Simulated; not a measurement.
# F6OTl2Rh, a composed functional: a self-consistent calculation at fixed positions

Program: an electronic-structure code (development build), plane waves with its own PAW datasets. The cell is a known structure type with other elements put in, at an estimated volume. It was generated, and needn't be a real material.

## Input

Lengths are in Å, energies in eV and positions fractional. Keys for the starting density, mixing and convergence are left out.

```yaml
crystal:
  lattice:
    - [0.0, 4.184232, 4.184232]
    - [4.184232, 0.0, 4.184232]
    - [4.184232, 4.184232, 0.0]
  atoms:
    - { symbol: F, position: [0.767, 0.233, 0.233] }
    - { symbol: F, position: [0.233, 0.767, 0.233] }
    - { symbol: F, position: [0.233, 0.767, 0.767] }
    - { symbol: F, position: [0.767, 0.233, 0.767] }
    - { symbol: F, position: [0.233, 0.233, 0.767] }
    - { symbol: F, position: [0.767, 0.767, 0.233] }
    - { symbol: O, position: [0.5, 0.5, 0.5] }
    - { symbol: Tl, position: [0.25, 0.25, 0.25] }
    - { symbol: Tl, position: [0.75, 0.75, 0.75] }
    - { symbol: Rh, position: [0.0, 0.0, 0.0] }
kpoints:
  mp_grid: { grid: [4, 4, 4], shift: [0.0, 0.0, 0.0] }
magnetization:
  spin_polarized: false
scf:
  occupations: { method: fermi_dirac }
  lower_state_search: "off"
hamiltonian:
  pseudopotentials: { kind: paw }
  xc: { exchange: r2scan, correlation: pbe }
basis:
  ecutwfc: 500
```

## Result

- Free energy: -34746.9620 eV per cell, -3474.6962 eV per atom (its zero depends on the PAW datasets)
- Energy extrapolated to zero smearing: -34746.7567 eV per cell
- Valence electrons: 91
- k-points at the start of the run: 8
- Spin: not polarised

Electrons near each atom are the smooth valence density's integral over a sphere (radii in Å: F 0.96, O 0.95, Tl 1.40, Rh 1.40). The spheres may overlap, only waves up to 11 Å⁻¹ are summed, and the values aren't ionic charges.

| Atom | Electrons |
|---|---|
| F 1 | 6.70 |
| F 2 | 6.70 |
| F 3 | 6.70 |
| F 4 | 6.70 |
| F 5 | 6.70 |
| F 6 | 6.70 |
| O 7 | 5.12 |
| Tl 8 | 11.09 |
| Tl 9 | 11.09 |
| Rh 10 | 16.80 |

Long-wave Fourier components of the smooth valence density, as its integral over the cell times exp(-iG·r), in electrons:

| h k l | d, Å | Re | Im |
|---|---|---|---|
| 0 0 1 | 4.832 | 12.5 | 0.00 |
| 0 1 0 | 4.832 | 12.5 | 0.00 |
| 1 0 0 | 4.832 | 12.5 | 0.00 |
| 1 1 1 | 4.832 | 12.5 | 0.00 |
| 0 1 1 | 4.184 | 12.5 | 0.00 |
| 1 0 1 | 4.184 | 12.5 | 0.00 |
| 1 1 0 | 4.184 | 12.5 | 0.00 |
| 0 1 -1 | 2.959 | 17.9 | 0.00 |
| 1 0 -1 | 2.959 | 17.9 | 0.00 |
| 1 1 2 | 2.959 | 17.9 | 0.00 |
| 1 2 1 | 2.959 | 17.9 | 0.00 |
| 1 -1 0 | 2.959 | 17.9 | 0.00 |
| 2 1 1 | 2.959 | 17.9 | 0.00 |
| 0 1 2 | 2.523 | 4.25 | 0.00 |

This state isn't known to be the ground state.
